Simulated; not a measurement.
# C4O4, r2SCAN: a self-consistent calculation at fixed positions

Program: an electronic-structure code (development build), plane waves with its own PAW datasets. The cell matches entry 1010305 of the Crystallography Open Database, at 1.000 times its volume per atom.

## Input

Lengths are in Å, energies in eV and positions fractional. Keys for the starting density, mixing and convergence are left out.

```yaml
crystal:
  lattice:
    - [5.63, 0.0, 0.0]
    - [0.0, 5.63, 0.0]
    - [0.0, 0.0, 5.63]
  atoms:
    - { symbol: C, position: [0.958, 0.958, 0.958] }
    - { symbol: C, position: [0.542, 0.042, 0.458] }
    - { symbol: C, position: [0.458, 0.542, 0.042] }
    - { symbol: C, position: [0.042, 0.458, 0.542] }
    - { symbol: O, position: [0.067, 0.067, 0.067] }
    - { symbol: O, position: [0.433, 0.933, 0.567] }
    - { symbol: O, position: [0.567, 0.433, 0.933] }
    - { symbol: O, position: [0.933, 0.567, 0.433] }
kpoints:
  mp_grid: { grid: [3, 3, 3], shift: [0.0, 0.0, 0.0] }
magnetization:
  spin_polarized: false
scf:
  occupations: { method: fermi_dirac, width: 0.1044 }
  lower_state_search: "off"
hamiltonian:
  pseudopotentials: { kind: paw }
  xc: r2scan
basis:
  ecutwfc: 500
```

## Result

- Free energy: -3272.3590 eV per cell, -409.0449 eV per atom (its zero depends on the PAW datasets)
- Energy extrapolated to zero smearing: -3272.3590 eV per cell
- Valence electrons: 40
- k-points at the start of the run: 4
- Spin: not polarised

Electrons near each atom are the smooth valence density's integral over a sphere (radii in Å: C 1.06, O 0.95). The spheres may overlap, only waves up to 11 Å⁻¹ are summed, and the values aren't ionic charges.

| Atom | Electrons |
|---|---|
| C 1 | 5.14 |
| C 2 | 5.14 |
| C 3 | 5.14 |
| C 4 | 5.14 |
| O 5 | 6.15 |
| O 6 | 6.15 |
| O 7 | 6.15 |
| O 8 | 6.15 |

Long-wave Fourier components of the smooth valence density, as its integral over the cell times exp(-iG·r), in electrons:

| h k l | d, Å | Re | Im |
|---|---|---|---|
| 0 1 1 | 3.981 | 0.00 | -4.46 |
| 0 1 -1 | 3.981 | 0.00 | -4.46 |
| 1 0 1 | 3.981 | 0.00 | -4.46 |
| 1 0 -1 | 3.981 | 0.00 | 4.46 |
| 1 1 0 | 3.981 | 0.00 | -4.46 |
| 1 -1 0 | 3.981 | 0.00 | -4.46 |
| 1 1 1 | 3.251 | 22.2 | 0.92 |
| 1 1 -1 | 3.251 | 22.2 | -0.92 |
| 1 -1 1 | 3.251 | 22.2 | -0.92 |
| 1 -1 -1 | 3.251 | 22.2 | 0.92 |
| 0 0 2 | 2.815 | 17.9 | 0.00 |
| 0 2 0 | 2.815 | 17.9 | 0.00 |
| 2 0 0 | 2.815 | 17.9 | 0.00 |
| 0 1 2 | 2.518 | 0.00 | -6.81 |

This state isn't known to be the ground state.
